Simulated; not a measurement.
# Ru2S2, a composed functional: a self-consistent calculation at fixed positions

Program: an electronic-structure code (development build), plane waves with its own PAW datasets. The cell is a known structure type with other elements put in, at an estimated volume. It was generated, and needn't be a real material.

## Input

Lengths are in Å, energies in eV and positions fractional. Keys for the starting density, mixing and convergence are left out.

```yaml
crystal:
  lattice:
    - [3.55085414, 0.0, 0.0]
    - [-1.77542757, 3.07513288, 0.0]
    - [0.0, 0.0, 5.57010881]
  atoms:
    - { symbol: Ru, position: [0.0, 0.0, 0.0] }
    - { symbol: Ru, position: [0.0, 0.0, 0.5] }
    - { symbol: S, position: [0.33333, 0.66667, 0.275] }
    - { symbol: S, position: [0.66666, 0.33333, 0.775] }
kpoints:
  mp_grid: { grid: [6, 6, 3], shift: [0.0, 0.0, 0.5] }
magnetization:
  spin_polarized: false
scf:
  occupations: { method: fermi_dirac, width: 0.0174 }
  lower_state_search: "off"
hamiltonian:
  pseudopotentials: { kind: paw }
  xc: { exchange: { rpw86: 0.38, rpbe: 0.62 }, correlation: lyp }
basis:
  ecutwfc: 420
```

## Result

- Free energy: -13614.7998 eV per cell, -3403.6999 eV per atom (its zero depends on the PAW datasets)
- Energy extrapolated to zero smearing: -13614.7976 eV per cell
- Valence electrons: 44
- k-points at the start of the run: 14
- Spin: not polarised

Electrons near each atom are the smooth valence density's integral over a sphere (radii in Å: Ru 1.40, S 1.32). The spheres may overlap, only waves up to 11 Å⁻¹ are summed, and the values aren't ionic charges.

| Atom | Electrons |
|---|---|
| Ru 1 | 15.27 |
| Ru 2 | 15.27 |
| S 3 | 5.64 |
| S 4 | 5.64 |

Long-wave Fourier components of the smooth valence density, as its integral over the cell times exp(-iG·r), in electrons:

| h k l | d, Å | Re | Im |
|---|---|---|---|
| 0 1 0 | 3.075 | 17.1 | 0.00 |
| 1 0 0 | 3.075 | 17.1 | 0.00 |
| 1 -1 0 | 3.075 | 17.1 | 0.00 |
| 0 0 2 | 2.785 | 13.8 | 1.50 |
| 0 1 1 | 2.692 | 3.62 | -0.58 |
| 0 1 -1 | 2.692 | -3.62 | -0.58 |
| 1 0 1 | 2.692 | -3.62 | 0.58 |
| 1 0 -1 | 2.692 | 3.62 | 0.58 |
| 1 -1 1 | 2.692 | 3.62 | -0.58 |
| 1 -1 -1 | 2.692 | -3.62 | -0.58 |
| 0 1 2 | 2.064 | 13.2 | -0.26 |
| 0 1 -2 | 2.064 | 13.2 | 0.26 |
| 1 0 2 | 2.064 | 13.2 | -0.26 |
| 1 0 -2 | 2.064 | 13.2 | 0.26 |

This state isn't known to be the ground state.
